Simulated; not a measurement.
# BiAgCs2Br6, PBE: a self-consistent calculation at fixed positions

Program: an electronic-structure code (development build), plane waves with its own PAW datasets. The cell is a known structure type with other elements put in, then strained and with its atoms displaced. It was generated, and needn't be a real material.

## Input

Lengths are in Å, energies in eV and positions fractional. Keys for the starting density, mixing and convergence are left out.

```yaml
crystal:
  lattice:
    - [0.058131, 5.585721, 5.504126]
    - [5.580804, 0.004345, 5.557913]
    - [5.688779, 5.747483, -0.10363]
  atoms:
    - { symbol: Bi, position: [0.99193, 0.003971, 0.002725] }
    - { symbol: Ag, position: [0.484999, 0.519621, 0.486464] }
    - { symbol: Cs, position: [0.257006, 0.236624, 0.25698] }
    - { symbol: Cs, position: [0.750626, 0.762279, 0.742014] }
    - { symbol: Br, position: [0.273091, 0.737939, 0.229425] }
    - { symbol: Br, position: [0.252834, 0.742774, 0.752613] }
    - { symbol: Br, position: [0.753659, 0.246805, 0.740588] }
    - { symbol: Br, position: [0.735394, 0.272414, 0.254727] }
    - { symbol: Br, position: [0.234916, 0.252266, 0.767107] }
    - { symbol: Br, position: [0.747457, 0.741248, 0.260991] }
kpoints:
  mp_grid: { grid: [3, 3, 3], shift: [0.5, 0.5, 0.0] }
magnetization:
  spin_polarized: false
scf:
  occupations: { method: fermi_dirac }
  lower_state_search: "off"
hamiltonian:
  pseudopotentials: { kind: paw }
  xc: pbe
basis:
  ecutwfc: 420
```

## Result

- Free energy: -48038.9384 eV per cell, -4803.8938 eV per atom (its zero depends on the PAW datasets)
- Energy extrapolated to zero smearing: -48038.9383 eV per cell
- Valence electrons: 94
- k-points at the start of the run: 14
- Spin: not polarised

Electrons near each atom are the smooth valence density's integral over a sphere (radii in Å: Bi 1.40, Ag 1.40, Cs 1.40, Br 1.40). The spheres may overlap, only waves up to 11 Å⁻¹ are summed, and the values aren't ionic charges.

| Atom | Electrons |
|---|---|
| Bi 1 | 12.62 |
| Ag 2 | 17.95 |
| Cs 3 | 6.67 |
| Cs 4 | 6.67 |
| Br 5 | 6.10 |
| Br 6 | 6.08 |
| Br 7 | 6.07 |
| Br 8 | 6.09 |
| Br 9 | 6.09 |
| Br 10 | 6.10 |

Long-wave Fourier components of the smooth valence density, as its integral over the cell times exp(-iG·r), in electrons:

| h k l | d, Å | Re | Im |
|---|---|---|---|
| 0 0 1 | 6.629 | -4.60 | -1.67 |
| 1 1 1 | 6.468 | -5.42 | -0.82 |
| 0 1 0 | 6.463 | -5.20 | 1.83 |
| 1 0 0 | 6.381 | -5.70 | -0.89 |
| 1 0 1 | 5.661 | 26.8 | 3.31 |
| 0 1 1 | 5.604 | 26.9 | 0.37 |
| 1 1 0 | 5.581 | 27.0 | -1.27 |
| 1 1 2 | 4.042 | 25.5 | 0.18 |
| 0 1 -1 | 4.031 | 25.1 | -3.92 |
| 1 0 -1 | 3.971 | 25.3 | -2.69 |
| 1 2 1 | 3.938 | 25.2 | 0.23 |
| 1 -1 0 | 3.925 | 24.9 | 4.38 |
| 2 1 1 | 3.920 | 24.9 | 2.30 |
| 1 0 2 | 3.463 | -3.34 | -3.54 |

This state isn't known to be the ground state.
